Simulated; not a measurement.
# PSrS4Zn, r2SCAN: a self-consistent calculation at fixed positions

Program: an electronic-structure code (development build), plane waves with its own PAW datasets. The cell is a known structure type with other elements put in, at an estimated volume, with no exact symmetry. It was generated, and needn't be a real material.

## Input

Lengths are in Å, energies in eV and positions fractional. Keys for the starting density, mixing and convergence are left out.

```yaml
crystal:
  lattice:
    - [-0.00299049, 6.21943106, 0.00875824]
    - [6.22534605, -0.00299049, 0.00598403]
    - [3.10652906, 3.10141729, -4.82570253]
  atoms:
    - { symbol: P, position: [0.785644, 0.251209, 0.490682] }
    - { symbol: Sr, position: [0.523907, 0.476648, 0.999558] }
    - { symbol: S, position: [0.373323, 0.926699, 0.742207] }
    - { symbol: S, position: [0.085592, 0.202036, 0.211098] }
    - { symbol: S, position: [0.872605, 0.38789, 0.714201] }
    - { symbol: S, position: [0.658445, 0.606772, 0.267248] }
    - { symbol: Zn, position: [0.02409, 0.011959, 0.011439] }
kpoints:
  mp_grid: { grid: [4, 4, 4], shift: [0.0, 0.0, 0.0] }
magnetization:
  spin_polarized: false
scf:
  occupations: { method: fermi_dirac }
  lower_state_search: "off"
hamiltonian:
  pseudopotentials: { kind: paw }
  xc: r2scan
basis:
  ecutwfc: 500
```

## Result

- Free energy: -11266.5092 eV per cell, -1609.5013 eV per atom (its zero depends on the PAW datasets)
- Energy extrapolated to zero smearing: -11266.4474 eV per cell
- Valence electrons: 51
- k-points at the start of the run: 36
- Spin: not polarised

Electrons near each atom are the smooth valence density's integral over a sphere (radii in Å: P 1.39, Sr 1.40, S 1.32, Zn 1.40). The spheres may overlap, only waves up to 11 Å⁻¹ are summed, and the values aren't ionic charges.

| Atom | Electrons |
|---|---|
| P 1 | 4.60 |
| Sr 2 | 8.32 |
| S 3 | 5.24 |
| S 4 | 5.60 |
| S 5 | 5.43 |
| S 6 | 5.27 |
| Zn 7 | 11.16 |

Long-wave Fourier components of the smooth valence density, as its integral over the cell times exp(-iG·r), in electrons:

| h k l | d, Å | Re | Im |
|---|---|---|---|
| 0 1 0 | 5.238 | 1.36 | -7.58 |
| 1 0 0 | 5.237 | 5.12 | 4.28 |
| 0 1 1 | 5.229 | 3.64 | 2.95 |
| 1 0 1 | 5.224 | 4.66 | -7.47 |
| 0 0 1 | 4.833 | 13.3 | -0.76 |
| 1 -1 0 | 4.402 | 12.2 | -2.42 |
| 1 1 1 | 4.398 | 13.0 | -2.00 |
| 1 1 0 | 3.258 | 13.4 | -14.2 |
| 1 -1 -1 | 3.256 | 14.1 | 9.50 |
| 1 -1 1 | 3.253 | 18.7 | -13.2 |
| 1 1 2 | 3.247 | 14.8 | 8.14 |
| 0 2 1 | 3.113 | 4.75 | 2.55 |
| 2 0 1 | 3.110 | 4.25 | -6.59 |
| 1 0 -1 | 2.864 | 2.97 | -1.24 |

This state isn't known to be the ground state.
